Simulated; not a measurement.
# Co2C2O6, LDA: a self-consistent calculation at fixed positions

Program: an electronic-structure code (development build), plane waves with its own PAW datasets. The cell matches entry 1548825 of the Crystallography Open Database, at 0.963 times its volume per atom.

## Input

Lengths are in Å, energies in eV and positions fractional. Keys for the starting density, mixing and convergence are left out.

```yaml
crystal:
  lattice:
    - [2.30183059, 1.32896671, 4.92546714]
    - [-2.30183059, 1.32896671, 4.92546714]
    - [0.0, -2.65792355, 4.92546714]
  atoms:
    - { symbol: Co, position: [0.0, 0.0, 0.0] }
    - { symbol: Co, position: [0.5, 0.5, 0.5] }
    - { symbol: C, position: [0.25, 0.25, 0.25] }
    - { symbol: C, position: [0.75, 0.75, 0.75] }
    - { symbol: O, position: [0.5266, 0.9734, 0.25] }
    - { symbol: O, position: [0.25, 0.5266, 0.9734] }
    - { symbol: O, position: [0.9734, 0.25, 0.5266] }
    - { symbol: O, position: [0.4734, 0.0266, 0.75] }
    - { symbol: O, position: [0.75, 0.4734, 0.0266] }
    - { symbol: O, position: [0.0266, 0.75, 0.4734] }
kpoints:
  mp_grid: { grid: [5, 5, 5], shift: [0.5, 0.5, 0.5] }
magnetization:
  spin_polarized: false
scf:
  occupations: { method: fermi_dirac }
  lower_state_search: "off"
hamiltonian:
  pseudopotentials: { kind: paw }
  xc: lda
basis:
  ecutwfc: 420
```

## Result

- Free energy: -13937.7597 eV per cell, -1393.7760 eV per atom (its zero depends on the PAW datasets)
- Energy extrapolated to zero smearing: -13937.6108 eV per cell
- Valence electrons: 78
- k-points at the start of the run: 19
- Spin: not polarised

Electrons near each atom are the smooth valence density's integral over a sphere (radii in Å: Co 1.39, C 1.06, O 0.95). The spheres may overlap, only waves up to 11 Å⁻¹ are summed, and the values aren't ionic charges.

| Atom | Electrons |
|---|---|
| Co 1 | 16.62 |
| Co 2 | 16.62 |
| C 3 | 6.10 |
| C 4 | 6.10 |
| O 5 | 5.95 |
| O 6 | 5.95 |
| O 7 | 5.95 |
| O 8 | 5.95 |
| O 9 | 5.95 |
| O 10 | 5.95 |

Long-wave Fourier components of the smooth valence density, as its integral over the cell times exp(-iG·r), in electrons:

| h k l | d, Å | Re | Im |
|---|---|---|---|
| 1 1 0 | 3.509 | 15.7 | 0.00 |
| 0 1 1 | 3.509 | 15.7 | 0.00 |
| 1 0 1 | 3.509 | 15.7 | 0.00 |
| 1 2 1 | 2.710 | 32.7 | 0.00 |
| 2 1 1 | 2.710 | 32.7 | 0.00 |
| 1 1 2 | 2.710 | 32.7 | 0.00 |
| 2 2 2 | 2.463 | -3.50 | 0.00 |
| 1 -1 0 | 2.302 | 15.1 | 0.00 |
| 0 1 -1 | 2.302 | 15.1 | 0.00 |
| 1 0 -1 | 2.302 | 15.1 | 0.00 |
| 0 2 1 | 2.085 | 14.5 | 0.00 |
| 1 2 0 | 2.085 | -14.5 | 0.00 |
| 2 0 1 | 2.085 | -14.5 | 0.00 |
| 2 1 0 | 2.085 | 14.5 | 0.00 |

This state isn't known to be the ground state.
